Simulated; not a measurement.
# WGe2, a composed functional: a self-consistent calculation at fixed positions

Program: an electronic-structure code (development build), plane waves with its own PAW datasets. The cell is a known structure type with other elements put in, at an estimated volume. It was generated, and needn't be a real material.

## Input

Lengths are in Å, energies in eV and positions fractional. Keys for the starting density, mixing and convergence are left out.

```yaml
crystal:
  lattice:
    - [0.0, 3.274412, 0.0]
    - [3.274412, 0.0, 0.0]
    - [1.637206, 1.637206, -4.016557]
  atoms:
    - { symbol: W, position: [0.0, 0.0, 0.0] }
    - { symbol: Ge, position: [0.333, 0.333, 0.334] }
    - { symbol: Ge, position: [0.667, 0.667, 0.666] }
kpoints:
  mp_grid: { grid: [6, 6, 5], shift: [0.5, 0.5, 0.0] }
magnetization:
  spin_polarized: false
scf:
  occupations: { method: fermi_dirac }
  lower_state_search: "off"
hamiltonian:
  pseudopotentials: { kind: paw }
  xc: { exchange: r2scan, correlation: pbesol }
basis:
  ecutwfc: 500
```

## Result

- Free energy: -19025.5947 eV per cell, -6341.8649 eV per atom (its zero depends on the PAW datasets)
- Energy extrapolated to zero smearing: -19025.5845 eV per cell
- Valence electrons: 42
- k-points at the start of the run: 54
- Spin: not polarised

Electrons near each atom are the smooth valence density's integral over a sphere (radii in Å: W 1.40, Ge 1.40). The spheres may overlap, only waves up to 11 Å⁻¹ are summed, and the values aren't ionic charges.

| Atom | Electrons |
|---|---|
| W 1 | 12.79 |
| Ge 2 | 13.46 |
| Ge 3 | 13.46 |

Long-wave Fourier components of the smooth valence density, as its integral over the cell times exp(-iG·r), in electrons:

| h k l | d, Å | Re | Im |
|---|---|---|---|
| 0 0 1 | 4.017 | -1.58 | 0.00 |
| 0 1 0 | 3.032 | -2.22 | 0.00 |
| 0 1 1 | 3.032 | -2.22 | 0.00 |
| 1 0 0 | 3.032 | -2.22 | 0.00 |
| 1 0 1 | 3.032 | -2.22 | 0.00 |
| 1 1 1 | 2.315 | 21.5 | 0.00 |
| 1 -1 0 | 2.315 | 21.5 | 0.00 |
| 0 1 2 | 2.073 | 19.1 | 0.00 |
| 0 1 -1 | 2.073 | 19.1 | 0.00 |
| 1 0 2 | 2.073 | 19.1 | 0.00 |
| 1 0 -1 | 2.073 | 19.1 | 0.00 |
| 0 0 2 | 2.008 | -3.47 | 0.00 |
| 1 1 0 | 2.006 | -3.49 | 0.00 |
| 1 1 2 | 2.006 | -3.49 | 0.00 |

This state isn't known to be the ground state.
